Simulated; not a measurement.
# Ag2YIn, PBE0: a self-consistent calculation at fixed positions

Program: an electronic-structure code (development build), plane waves with its own PAW datasets. The cell matches entry 1509655 of the Crystallography Open Database, at 0.992 times its volume per atom.

## Input

Lengths are in Å, energies in eV and positions fractional. Keys for the starting density, mixing and convergence are left out.

```yaml
crystal:
  lattice:
    - [0.0, 3.447563, 3.447563]
    - [3.447563, 0.0, 3.447563]
    - [3.447563, 3.447563, 0.0]
  atoms:
    - { symbol: Ag, position: [0.25, 0.25, 0.25] }
    - { symbol: Ag, position: [0.75, 0.75, 0.75] }
    - { symbol: "Y", position: [0.5, 0.5, 0.5] }
    - { symbol: In, position: [0.0, 0.0, 0.0] }
kpoints:
  mp_grid: { grid: [3, 3, 3], shift: [0, 0, 0] }
magnetization:
  spin_polarized: false
scf:
  occupations: { method: methfessel_paxton, width: 0.0871 }
hamiltonian:
  pseudopotentials: { kind: paw }
  xc: pbe0
basis:
  ecutwfc: 420
```

## Result

The hybrid ran on the mesh above. Its free energy and density were then corrected to a 5×5×5 mesh, by adding the change that a PBE run showed between the two meshes.

- Free energy: -24639.8758 eV per cell, -6159.9690 eV per atom (its zero depends on the PAW datasets)
- Valence electrons: 62
- k-points at the start of the run: 4
- Spin: not polarised

Electrons near each atom are the smooth valence density's integral over a sphere (radii in Å: Ag 1.40, Y 1.40, In 1.40). The spheres may overlap, only waves up to 11 Å⁻¹ are summed, and the values aren't ionic charges.

| Atom | Electrons |
|---|---|
| Ag 1 | 18.18 |
| Ag 2 | 18.18 |
| Y 3 | 8.86 |
| In 4 | 11.51 |

Long-wave Fourier components of the smooth valence density, as the integral over the cell of the density times exp(-iG·r), in electrons:

| h k l | d, Å | Re | Im |
|---|---|---|---|
| 0 0 1 | 3.981 | 2.49 | 0.00 |
| 0 1 0 | 3.981 | 2.49 | 0.00 |
| 1 0 0 | 3.981 | 2.49 | 0.00 |
| 1 1 1 | 3.981 | 2.49 | 0.00 |
| 0 1 1 | 3.448 | -13.2 | 0.00 |
| 1 0 1 | 3.448 | -13.2 | 0.00 |
| 1 1 0 | 3.448 | -13.2 | 0.00 |
| 0 1 -1 | 2.438 | 31.1 | 0.00 |
| 1 0 -1 | 2.438 | 31.1 | 0.00 |
| 1 1 2 | 2.438 | 31.1 | 0.00 |
| 1 -1 0 | 2.438 | 31.1 | 0.00 |
| 1 2 1 | 2.438 | 31.1 | 0.00 |
| 2 1 1 | 2.438 | 31.1 | 0.00 |
| 0 1 2 | 2.079 | 1.92 | 0.00 |

This state isn't known to be the ground state.
